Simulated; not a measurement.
# SmPd3, PBE with spin-orbit coupling: a self-consistent calculation at fixed positions

Program: an electronic-structure code (development build), plane waves with its own PAW datasets. The cell is strained, with displaced atoms. It was generated, and needn't be a real material.

## Input

Lengths are in Å, energies in eV and positions fractional. Keys for the starting density, mixing and convergence are left out.

```yaml
crystal:
  lattice:
    - [4.010528, -0.053075, 0.132579]
    - [-0.053075, 4.065857, -0.043579]
    - [0.132579, -0.043579, 3.991117]
  atoms:
    - { symbol: Sm, position: [0.007786, 0.004663, 0.013402], spin: 5, spin_axis: [-0.00055, 0.69661, -0.71745] }
    - { symbol: Pd, position: [0.01796, 0.547907, 0.549711], spin: 1, spin_axis: [-0.00055, 0.69661, -0.71745] }
    - { symbol: Pd, position: [0.546463, 1.8e-05, 0.541478], spin: 1, spin_axis: [-0.00055, 0.69661, -0.71745] }
    - { symbol: Pd, position: [0.500118, 0.474086, 0.009043], spin: 1, spin_axis: [-0.00055, 0.69661, -0.71745] }
kpoints:
  mp_grid: { grid: [5, 5, 5], shift: [0.5, 0.0, 0.5] }
magnetization:
  noncollinear: true
  spin_orbit: true
scf:
  occupations: { method: gaussian, width: 0.143 }
hamiltonian:
  pseudopotentials: { kind: paw_fr }
  xc: pbe
basis:
  ecutwfc: 420
```

## Result

- Free energy: -29179.5119 eV per cell, -7294.8780 eV per atom (its zero depends on the PAW datasets)
- Energy extrapolated to zero smearing: -29179.4655 eV per cell
- Valence electrons: 70
- k-points at the start of the run: 125
- Spin: spinor wavefunctions
- Total spin moment of the cell: about (-2.9, 2.5, 3.5) μB

Electrons near each atom are the smooth valence density's integral over a sphere (radii in Å: Sm 1.40, Pd 1.40). The spheres may overlap, only waves up to 11 Å⁻¹ are summed, and the values aren't ionic charges. The spin moments are the program's own, under a smooth weight round each atom that overlaps its neighbours', so an atom can show some of a neighbour's spin and they needn't add up to the total.

| Atom | Electrons | Spin moment (x, y, z), μB |
|---|---|---|
| Sm 1 | 14.10 | -2.75, 2.39, 3.31 |
| Pd 2 | 17.50 | 0.02, -0.02, -0.02 |
| Pd 3 | 17.50 | 0.02, -0.02, -0.03 |
| Pd 4 | 17.47 | 0.02, -0.02, -0.03 |

Long-wave Fourier components of the smooth valence density, as its integral over the cell times exp(-iG·r), in electrons:

| h k l | d, Å | Re | Im |
|---|---|---|---|
| 0 1 0 | 4.064 | -2.17 | 1.57 |
| 1 0 0 | 4.003 | -2.51 | 1.93 |
| 0 0 1 | 3.984 | -1.91 | 6.18 |
| 1 0 1 | 2.921 | -3.67 | -1.75 |
| 1 -1 0 | 2.889 | -2.39 | -0.88 |
| 0 1 -1 | 2.874 | -2.27 | -4.79 |
| 1 1 0 | 2.817 | -1.66 | 8.82 |
| 0 1 1 | 2.817 | -4.55 | -5.62 |
| 1 0 -1 | 2.735 | -2.67 | -2.83 |
| 1 -1 1 | 2.411 | 33.4 | -8.91 |
| 1 1 1 | 2.336 | 30.0 | -10.9 |
| 1 -1 -1 | 2.273 | 31.5 | 3.43 |
| 1 1 -1 | 2.266 | 32.3 | 0.78 |
| 0 2 0 | 2.032 | 26.2 | -2.17 |

This state isn't known to be the ground state. An open f shell has many self-consistent states, and a run often ends in a higher one.
